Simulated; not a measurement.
# Rb, r2SCAN: a self-consistent calculation at fixed positions

Program: an electronic-structure code (development build), plane waves with its own PAW datasets. The cell is a known structure type with other elements put in, at an estimated volume. It was generated, and needn't be a real material.

## Input

Lengths are in Å, energies in eV and positions fractional. Keys for the starting density, mixing and convergence are left out.

```yaml
crystal:
  lattice:
    - [0.0, 2.757012, 2.757012]
    - [2.757012, 0.0, 2.757012]
    - [2.757012, 2.757012, 0.0]
  atoms:
    - { symbol: Rb, position: [0.0, 0.0, 0.0] }
kpoints:
  mp_grid: { grid: [6, 6, 6], shift: [0.0, 0.0, 0.0] }
magnetization:
  spin_polarized: false
scf:
  occupations: { method: fermi_dirac }
  lower_state_search: "off"
hamiltonian:
  pseudopotentials: { kind: paw }
  xc: r2scan
basis:
  ecutwfc: 500
```

## Result

- Free energy: -3277.2171 eV per cell, -3277.2171 eV per atom (its zero depends on the PAW datasets)
- Energy extrapolated to zero smearing: -3277.1906 eV per cell
- Valence electrons: 9
- k-points at the start of the run: 16
- Spin: not polarised

Electrons near each atom are the smooth valence density's integral over a sphere (radii in Å: Rb 1.40). The spheres may overlap, only waves up to 11 Å⁻¹ are summed, and the values aren't ionic charges.

| Atom | Electrons |
|---|---|
| Rb 1 | 7.51 |

Long-wave Fourier components of the smooth valence density, as its integral over the cell times exp(-iG·r), in electrons:

| h k l | d, Å | Re | Im |
|---|---|---|---|
| 0 0 1 | 3.183 | 4.39 | 0.00 |
| 0 1 0 | 3.183 | 4.39 | 0.00 |
| 1 0 0 | 3.183 | 4.39 | 0.00 |
| 1 1 1 | 3.183 | 4.39 | 0.00 |
| 0 1 1 | 2.757 | 3.74 | 0.00 |
| 1 0 1 | 2.757 | 3.74 | 0.00 |
| 1 1 0 | 2.757 | 3.74 | 0.00 |
| 0 1 -1 | 1.950 | 1.70 | 0.00 |
| 1 0 -1 | 1.950 | 1.70 | 0.00 |
| 1 1 2 | 1.950 | 1.70 | 0.00 |
| 1 2 1 | 1.950 | 1.70 | 0.00 |
| 1 -1 0 | 1.950 | 1.70 | 0.00 |
| 2 1 1 | 1.950 | 1.70 | 0.00 |
| 0 1 2 | 1.663 | 0.87 | 0.00 |

This state isn't known to be the ground state.
